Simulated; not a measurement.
# Ti8Ir8, PBE: a self-consistent calculation at fixed positions

Program: an electronic-structure code (development build), plane waves with its own PAW datasets. The cell is strained, with displaced atoms. It was generated, and needn't be a real material.

## Input

Lengths are in Å, energies in eV and positions fractional. Keys for the starting density, mixing and convergence are left out.

```yaml
crystal:
  lattice:
    - [4.043089, 4.093151, -3.448698]
    - [0.044606, 4.01887, 3.413331]
    - [4.092021, -4.073011, 3.53102]
  atoms:
    - { symbol: Ti, position: [0.995143, 0.497956, 0.994898] }
    - { symbol: Ti, position: [0.513496, 0.49144, 0.499627] }
    - { symbol: Ti, position: [0.243204, 0.999939, 0.748551] }
    - { symbol: Ti, position: [0.746233, 0.003602, 0.245837] }
    - { symbol: Ti, position: [0.132424, 0.24984, 0.371074] }
    - { symbol: Ti, position: [0.636255, 0.255815, 0.887505] }
    - { symbol: Ti, position: [0.379343, 0.761433, 0.121888] }
    - { symbol: Ti, position: [0.868327, 0.75266, 0.62353] }
    - { symbol: Ir, position: [0.992099, 0.003231, 0.995409] }
    - { symbol: Ir, position: [0.514256, 0.998759, 0.513602] }
    - { symbol: Ir, position: [0.256483, 0.507844, 0.755173] }
    - { symbol: Ir, position: [0.752566, 0.485245, 0.24717] }
    - { symbol: Ir, position: [0.125861, 0.753166, 0.364501] }
    - { symbol: Ir, position: [0.621441, 0.748143, 0.874828] }
    - { symbol: Ir, position: [0.362717, 0.241793, 0.12107] }
    - { symbol: Ir, position: [0.865902, 0.258894, 0.624217] }
kpoints:
  mp_grid: { grid: [3, 4, 3], shift: [0.5, 0.0, 0.5] }
magnetization:
  spin_polarized: false
scf:
  occupations: { method: fermi_dirac }
  lower_state_search: "off"
hamiltonian:
  pseudopotentials: { kind: paw }
  xc: pbe
basis:
  ecutwfc: 420
```

## Result

- Free energy: -115492.3262 eV per cell, -7218.2704 eV per atom (its zero depends on the PAW datasets)
- Energy extrapolated to zero smearing: -115492.0840 eV per cell
- Valence electrons: 232
- k-points at the start of the run: 19
- Spin: not polarised

Electrons near each atom are the smooth valence density's integral over a sphere (radii in Å: Ti 1.40, Ir 1.40). The spheres may overlap, only waves up to 11 Å⁻¹ are summed, and the values aren't ionic charges.

| Atom | Electrons |
|---|---|
| Ti 1 | 11.41 |
| Ti 2 | 11.40 |
| Ti 3 | 11.33 |
| Ti 4 | 11.38 |
| Ti 5 | 11.33 |
| Ti 6 | 11.47 |
| Ti 7 | 11.37 |
| Ti 8 | 11.39 |
| Ir 9 | 16.29 |
| Ir 10 | 16.25 |
| Ir 11 | 16.19 |
| Ir 12 | 16.27 |
| Ir 13 | 16.17 |
| Ir 14 | 16.29 |
| Ir 15 | 16.25 |
| Ir 16 | 16.29 |

Long-wave Fourier components of the smooth valence density, as the integral over the cell of the density times exp(-iG·r), in electrons:

| h k l | d, Å | Re | Im |
|---|---|---|---|
| 0 0 1 | 6.492 | 2.73 | 0.87 |
| 1 0 0 | 6.417 | -0.49 | 3.52 |
| 1 0 -1 | 5.303 | 2.67 | -0.37 |
| 0 1 0 | 5.205 | 0.67 | -1.65 |
| 1 1 0 | 4.281 | 1.59 | -2.24 |
| 0 1 -1 | 4.235 | 2.43 | 0.53 |
| 1 0 1 | 4.067 | -0.11 | -3.36 |
| 1 1 -1 | 4.050 | 0.01 | -2.16 |
| 0 1 1 | 3.907 | -1.62 | -0.83 |
| 1 -1 0 | 3.840 | -2.05 | -0.08 |
| 1 -1 -1 | 3.451 | 25.1 | 0.58 |
| 1 0 -2 | 3.257 | -3.96 | 1.14 |
| 0 0 2 | 3.246 | 0.34 | -1.08 |
| 1 1 1 | 3.234 | 0.32 | -0.83 |

This state isn't known to be the ground state.
